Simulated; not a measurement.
# Ga4Ag, PBE: a self-consistent calculation at fixed positions

Program: an electronic-structure code (development build), plane waves with its own PAW datasets. The cell is a known structure type with other elements put in, at an estimated volume. It was generated, and needn't be a real material.

## Input

Lengths are in Å, energies in eV and positions fractional. Keys for the starting density, mixing and convergence are left out.

```yaml
crystal:
  lattice:
    - [0.0, 4.15984, 0.0]
    - [4.15984, 0.0, 0.0]
    - [2.07992, 2.07992, -5.54252]
  atoms:
    - { symbol: Ga, position: [0.75, 0.25, 0.5] }
    - { symbol: Ga, position: [0.25, 0.75, 0.5] }
    - { symbol: Ag, position: [0.0, 0.0, 0.0] }
    - { symbol: Ga, position: [0.3888, 0.3888, 0.2224] }
    - { symbol: Ga, position: [0.6112, 0.6112, 0.7776] }
kpoints:
  mp_grid: { grid: [5, 5, 3], shift: [0.5, 0.5, 0.0] }
magnetization:
  spin_polarized: false
scf:
  occupations: { method: fermi_dirac, width: 0.0169 }
  lower_state_search: "off"
hamiltonian:
  pseudopotentials: { kind: paw }
  xc: pbe
basis:
  ecutwfc: 420
```

## Result

- Free energy: -22721.9424 eV per cell, -4544.3885 eV per atom (its zero depends on the PAW datasets)
- Energy extrapolated to zero smearing: -22721.9416 eV per cell
- Valence electrons: 71
- k-points at the start of the run: 24
- Spin: not polarised

Electrons near each atom are the smooth valence density's integral over a sphere (radii in Å: Ga 1.40, Ag 1.40). The spheres may overlap, only waves up to 11 Å⁻¹ are summed, and the values aren't ionic charges.

| Atom | Electrons |
|---|---|
| Ga 1 | 12.08 |
| Ga 2 | 12.08 |
| Ag 3 | 17.89 |
| Ga 4 | 12.19 |
| Ga 5 | 12.19 |

Long-wave Fourier components of the smooth valence density, as its integral over the cell times exp(-iG·r), in electrons:

| h k l | d, Å | Re | Im |
|---|---|---|---|
| 0 0 1 | 5.543 | -2.24 | 0.00 |
| 0 1 0 | 3.895 | -1.00 | 0.00 |
| 0 1 1 | 3.895 | -1.00 | 0.00 |
| 1 0 0 | 3.895 | -1.00 | 0.00 |
| 1 0 1 | 3.895 | -1.00 | 0.00 |
| 1 1 1 | 2.942 | 12.5 | 0.00 |
| 1 -1 0 | 2.942 | 12.5 | 0.00 |
| 0 0 2 | 2.771 | 13.0 | 0.00 |
| 0 1 2 | 2.763 | 20.5 | 0.00 |
| 0 1 -1 | 2.763 | 20.5 | 0.00 |
| 1 0 2 | 2.763 | 20.5 | 0.00 |
| 1 0 -1 | 2.763 | 20.5 | 0.00 |
| 1 1 0 | 2.598 | 30.8 | 0.00 |
| 1 1 2 | 2.598 | 30.8 | 0.00 |

This state isn't known to be the ground state.
